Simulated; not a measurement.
# F4Al2Cd, PBE: a self-consistent calculation at fixed positions

Program: an electronic-structure code (development build), plane waves with its own PAW datasets. The cell is a known structure type with other elements put in, then strained and with its atoms displaced. It was generated, and needn't be a real material.

## Input

Lengths are in Å, energies in eV and positions fractional. Keys for the starting density, mixing and convergence are left out.

```yaml
crystal:
  lattice:
    - [0.050021, 4.80687, 0.064693]
    - [4.933661, 0.050021, -0.002195]
    - [2.49388, 2.368334, -4.446435]
  atoms:
    - { symbol: F, position: [0.423739, 0.41386, 0.696872] }
    - { symbol: F, position: [0.610462, 0.125308, 0.247711] }
    - { symbol: F, position: [0.869083, 0.906942, 0.68558] }
    - { symbol: F, position: [0.143374, 0.664819, 0.230511] }
    - { symbol: Al, position: [0.762598, 0.247049, 0.527178] }
    - { symbol: Al, position: [0.465598, 0.509294, 0.030117] }
    - { symbol: Cd, position: [0.999462, 0.051656, 0.992564] }
kpoints:
  mp_grid: { grid: [4, 4, 4], shift: [0.0, 0.5, 0.0] }
magnetization:
  spin_polarized: false
scf:
  occupations: { method: gaussian, width: 0.0116 }
  lower_state_search: "off"
hamiltonian:
  pseudopotentials: { kind: paw }
  xc: pbe
basis:
  ecutwfc: 420
```

## Result

- Free energy: -12561.8764 eV per cell, -1794.5538 eV per atom (its zero depends on the PAW datasets)
- Energy extrapolated to zero smearing: -12561.8762 eV per cell
- Valence electrons: 54
- k-points at the start of the run: 32
- Spin: not polarised

Electrons near each atom are the smooth valence density's integral over a sphere (radii in Å: F 0.96, Al 1.40, Cd 1.40). The spheres may overlap, only waves up to 11 Å⁻¹ are summed, and the values aren't ionic charges.

| Atom | Electrons |
|---|---|
| F 1 | 6.73 |
| F 2 | 6.75 |
| F 3 | 6.76 |
| F 4 | 6.75 |
| Al 5 | 2.91 |
| Al 6 | 2.19 |
| Cd 7 | 18.96 |

Long-wave Fourier components of the smooth valence density, as its integral over the cell times exp(-iG·r), in electrons:

| h k l | d, Å | Re | Im |
|---|---|---|---|
| 0 0 1 | 4.476 | 12.7 | -0.07 |
| 0 1 1 | 4.323 | 14.7 | -4.22 |
| 0 1 0 | 4.318 | 15.2 | -5.14 |
| 1 0 0 | 4.282 | 12.9 | 1.70 |
| 1 0 1 | 4.187 | 12.7 | -1.94 |
| 1 1 1 | 3.478 | 14.2 | -4.69 |
| 1 -1 0 | 3.407 | 13.6 | 4.68 |
| 1 1 0 | 2.771 | 17.6 | 15.5 |
| 1 -1 -1 | 2.738 | 10.2 | -16.6 |
| 1 1 2 | 2.722 | 16.4 | -22.3 |
| 1 -1 1 | 2.685 | 5.74 | 23.5 |
| 1 0 -1 | 2.566 | 14.2 | -1.54 |
| 0 1 2 | 2.555 | 12.2 | -2.99 |
| 0 1 -1 | 2.552 | 9.76 | -2.91 |

This state isn't known to be the ground state.
